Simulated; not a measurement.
# Pd4Pb2La3, r2SCAN with spin-orbit coupling: a self-consistent calculation at fixed positions

Program: an electronic-structure code (development build), plane waves with its own PAW datasets. The cell is a crystal's, with a point defect. It was generated, and needn't be a real material.

## Input

Lengths are in Å, energies in eV and positions fractional. Keys for the starting density, mixing and convergence are left out.

```yaml
crystal:
  lattice:
    - [8.134269, 0.060517, 0.177019]
    - [0.060517, 7.934262, -0.202354]
    - [0.087578, -0.100112, 3.950758]
  atoms:
    - { symbol: Pd, position: [0.388413, 0.890724, 0.037885] }
    - { symbol: Pd, position: [0.117953, 0.344073, 0.962801] }
    - { symbol: Pd, position: [0.649467, 0.122445, 0.946276] }
    - { symbol: Pd, position: [0.854729, 0.596567, 0.012423] }
    - { symbol: Pb, position: [0.996742, 0.995357, 0.023839] }
    - { symbol: Pb, position: [0.520824, 0.52033, 0.007843] }
    - { symbol: La, position: [0.160005, 0.729647, 0.52264] }
    - { symbol: La, position: [0.304474, 0.175926, 0.490081] }
    - { symbol: La, position: [0.627578, 0.803722, 0.489597] }
kpoints:
  mp_grid: { grid: [3, 3, 5], shift: [0.0, 0.5, 0.5] }
magnetization:
  noncollinear: true
  spin_orbit: true
scf:
  occupations: { method: fermi_dirac, width: 0.0112 }
hamiltonian:
  pseudopotentials: { kind: paw_fr }
  xc: r2scan
basis:
  ecutwfc: 500
```

## Result

- Free energy: -70444.4756 eV per cell, -7827.1640 eV per atom (its zero depends on the PAW datasets)
- Energy extrapolated to zero smearing: -70444.4744 eV per cell
- Valence electrons: 133
- k-points at the start of the run: 23
- Spin: spinor wavefunctions, with every site's spin moment under 0.01 μB

Electrons near each atom are the smooth valence density's integral over a sphere (radii in Å: Pd 1.40, Pb 1.40, La 1.40). The spheres may overlap, only waves up to 11 Å⁻¹ are summed, and the values aren't ionic charges.

| Atom | Electrons |
|---|---|
| Pd 1 | 17.48 |
| Pd 2 | 17.25 |
| Pd 3 | 17.12 |
| Pd 4 | 17.18 |
| Pb 5 | 12.14 |
| Pb 6 | 12.13 |
| La 7 | 8.20 |
| La 8 | 8.26 |
| La 9 | 8.29 |

Long-wave Fourier components of the smooth valence density, as its integral over the cell times exp(-iG·r), in electrons:

| h k l | d, Å | Re | Im |
|---|---|---|---|
| 1 0 0 | 8.127 | -4.61 | -3.26 |
| 0 1 0 | 7.926 | 8.04 | 6.15 |
| 1 1 0 | 5.723 | -17.6 | -10.1 |
| 1 -1 0 | 5.627 | -5.07 | 0.18 |
| 2 0 0 | 4.064 | 7.47 | -9.67 |
| 0 2 0 | 3.963 | 7.83 | -4.74 |
| 0 0 1 | 3.944 | 55.7 | 1.64 |
| 2 1 0 | 3.641 | -22.8 | 4.77 |
| 1 0 1 | 3.612 | 0.90 | 11.6 |
| 0 1 -1 | 3.606 | -10.1 | -6.22 |
| 2 -1 0 | 3.592 | 22.4 | -3.26 |
| 1 2 0 | 3.586 | 28.4 | 11.8 |
| 1 -2 0 | 3.539 | -31.6 | 10.5 |
| 1 0 -1 | 3.488 | 4.75 | 8.65 |

This state isn't known to be the ground state.
